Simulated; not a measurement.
# Ni4Ce2, r2SCAN +U: a self-consistent calculation at fixed positions

Program: an electronic-structure code (development build), plane waves with its own PAW datasets. The cell is a known structure type with other elements put in, at an estimated volume. It was generated, and needn't be a real material.

## Input

Lengths are in Å, energies in eV and positions fractional. Keys for the starting density, mixing and convergence are left out.

```yaml
crystal:
  lattice:
    - [0.0, 3.58277, 3.58277]
    - [3.58277, 0.0, 3.58277]
    - [3.58277, 3.58277, 0.0]
  atoms:
    - { symbol: Ni, position: [0.625, 0.625, 0.625] }
    - { symbol: Ni, position: [0.125, 0.625, 0.625] }
    - { symbol: Ni, position: [0.625, 0.625, 0.125] }
    - { symbol: Ni, position: [0.625, 0.125, 0.625] }
    - { symbol: Ce, position: [0.0, 0.0, 0.0] }
    - { symbol: Ce, position: [0.25, 0.25, 0.25] }
kpoints:
  mp_grid: { grid: [4, 4, 4], shift: [0.0, 0.0, 0.0] }
magnetization:
  spin_polarized: false
scf:
  occupations: { method: fermi_dirac }
hamiltonian:
  pseudopotentials: { kind: paw }
  xc: r2scan
  hubbard:
    projectors: all-electron-ortho-atomic
    sites:
      - { species: Ce, l: f, u_eff: 2.95 }
      - { species: Ni, l: d, u_eff: 1.08 }
basis:
  ecutwfc: 500
```

## Result

- Free energy: -36557.5455 eV per cell, -6092.9243 eV per atom (its zero depends on the PAW datasets)
- Energy extrapolated to zero smearing: -36557.3787 eV per cell
- Valence electrons: 96
- k-points at the start of the run: 8
- Spin: not polarised

Electrons near each atom are the smooth valence density's integral over a sphere (radii in Å: Ni 1.38, Ce 1.40). The spheres may overlap, only waves up to 11 Å⁻¹ are summed, and the values aren't ionic charges.

| Atom | Electrons |
|---|---|
| Ni 1 | 17.87 |
| Ni 2 | 17.87 |
| Ni 3 | 17.87 |
| Ni 4 | 17.87 |
| Ce 5 | 9.49 |
| Ce 6 | 9.49 |

Eigenvalues of the Hubbard occupation matrices (for one spin):

- Ni 1 3d: 0.85 0.85 0.90 0.91 0.91
- Ni 2 3d: 0.85 0.85 0.90 0.91 0.91
- Ni 3 3d: 0.85 0.85 0.90 0.91 0.91
- Ni 4 3d: 0.85 0.85 0.90 0.91 0.91
- Ce 5 4f: 0.03 0.07 0.07 0.07 0.07 0.07 0.07
- Ce 6 4f: 0.03 0.07 0.07 0.07 0.07 0.07 0.07

Long-wave Fourier components of the smooth valence density, as its integral over the cell times exp(-iG·r), in electrons:

| h k l | d, Å | Re | Im |
|---|---|---|---|
| 0 0 1 | 4.137 | -14.9 | 14.9 |
| 0 1 0 | 4.137 | -14.9 | 14.9 |
| 1 0 0 | 4.137 | -14.9 | 14.9 |
| 1 1 1 | 4.137 | -14.9 | -14.9 |
| 0 1 -1 | 2.533 | 6.19 | 0.00 |
| 1 0 -1 | 2.533 | 6.19 | 0.00 |
| 1 1 2 | 2.533 | 6.19 | 0.00 |
| 1 2 1 | 2.533 | 6.19 | 0.00 |
| 1 -1 0 | 2.533 | 6.19 | 0.00 |
| 2 1 1 | 2.533 | 6.19 | 0.00 |
| 0 1 2 | 2.160 | 17.7 | 17.7 |
| 0 2 1 | 2.160 | 17.7 | 17.7 |
| 1 0 2 | 2.160 | 17.7 | 17.7 |
| 1 1 -1 | 2.160 | 17.7 | -17.7 |

This state isn't known to be the ground state.
